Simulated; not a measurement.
# Tl3AsS3, PBE: a self-consistent calculation at fixed positions

Program: an electronic-structure code (development build), plane waves with its own PAW datasets. The cell is strained, with displaced atoms. It was generated, and needn't be a real material.

## Input

Lengths are in Å, energies in eV and positions fractional. Keys for the starting density, mixing and convergence are left out.

```yaml
crystal:
  lattice:
    - [6.096441, -0.00182, -0.000516]
    - [-1.668855, 5.867982, -0.001829]
    - [-1.666905, -2.209722, 5.43842]
  atoms:
    - { symbol: Tl, position: [0.010848, 0.028553, 0.638409] }
    - { symbol: Tl, position: [0.586813, 0.943893, 0.972699] }
    - { symbol: Tl, position: [0.974512, 0.578905, 0.956874] }
    - { symbol: As, position: [0.437419, 0.412826, 0.453242] }
    - { symbol: S, position: [0.412892, 0.400524, 0.057931] }
    - { symbol: S, position: [0.036144, 0.389634, 0.423051] }
    - { symbol: S, position: [0.460283, 0.078196, 0.406994] }
kpoints:
  mp_grid: { grid: [4, 4, 4], shift: [0.0, 0.5, 0.5] }
magnetization:
  spin_polarized: false
scf:
  occupations: { method: gaussian, width: 0.0554 }
  lower_state_search: "off"
hamiltonian:
  pseudopotentials: { kind: paw }
  xc: pbe
basis:
  ecutwfc: 420
```

## Result

- Free energy: -41896.2603 eV per cell, -5985.1800 eV per atom (its zero depends on the PAW datasets)
- Energy extrapolated to zero smearing: -41896.2603 eV per cell
- Valence electrons: 72
- k-points at the start of the run: 32
- Spin: not polarised

Electrons near each atom are the smooth valence density's integral over a sphere (radii in Å: Tl 1.40, As 1.40, S 1.32). The spheres may overlap, only waves up to 11 Å⁻¹ are summed, and the values aren't ionic charges.

| Atom | Electrons |
|---|---|
| Tl 1 | 11.20 |
| Tl 2 | 11.16 |
| Tl 3 | 11.13 |
| As 4 | 14.30 |
| S 5 | 5.24 |
| S 6 | 5.22 |
| S 7 | 5.49 |

Long-wave Fourier components of the smooth valence density, as its integral over the cell times exp(-iG·r), in electrons:

| h k l | d, Å | Re | Im |
|---|---|---|---|
| 0 0 1 | 5.438 | -2.58 | 2.28 |
| 0 1 0 | 5.435 | -3.54 | -8.02 |
| 1 0 0 | 5.432 | -4.22 | -3.27 |
| 0 1 -1 | 4.869 | 6.92 | 6.53 |
| 1 -1 0 | 4.867 | 6.70 | 1.08 |
| 1 0 -1 | 4.866 | 5.99 | -2.53 |
| 1 -1 1 | 3.627 | -20.9 | 3.48 |
| 1 -1 -1 | 3.626 | -18.8 | 0.17 |
| 1 1 -1 | 3.625 | -24.0 | -2.98 |
| 0 1 1 | 3.276 | -2.50 | 21.4 |
| 1 0 1 | 3.276 | -0.49 | 19.4 |
| 1 1 0 | 3.275 | -5.49 | 12.7 |
| 0 1 -2 | 2.909 | -9.60 | 8.52 |
| 1 0 -2 | 2.909 | -9.66 | 8.43 |

This state isn't known to be the ground state.
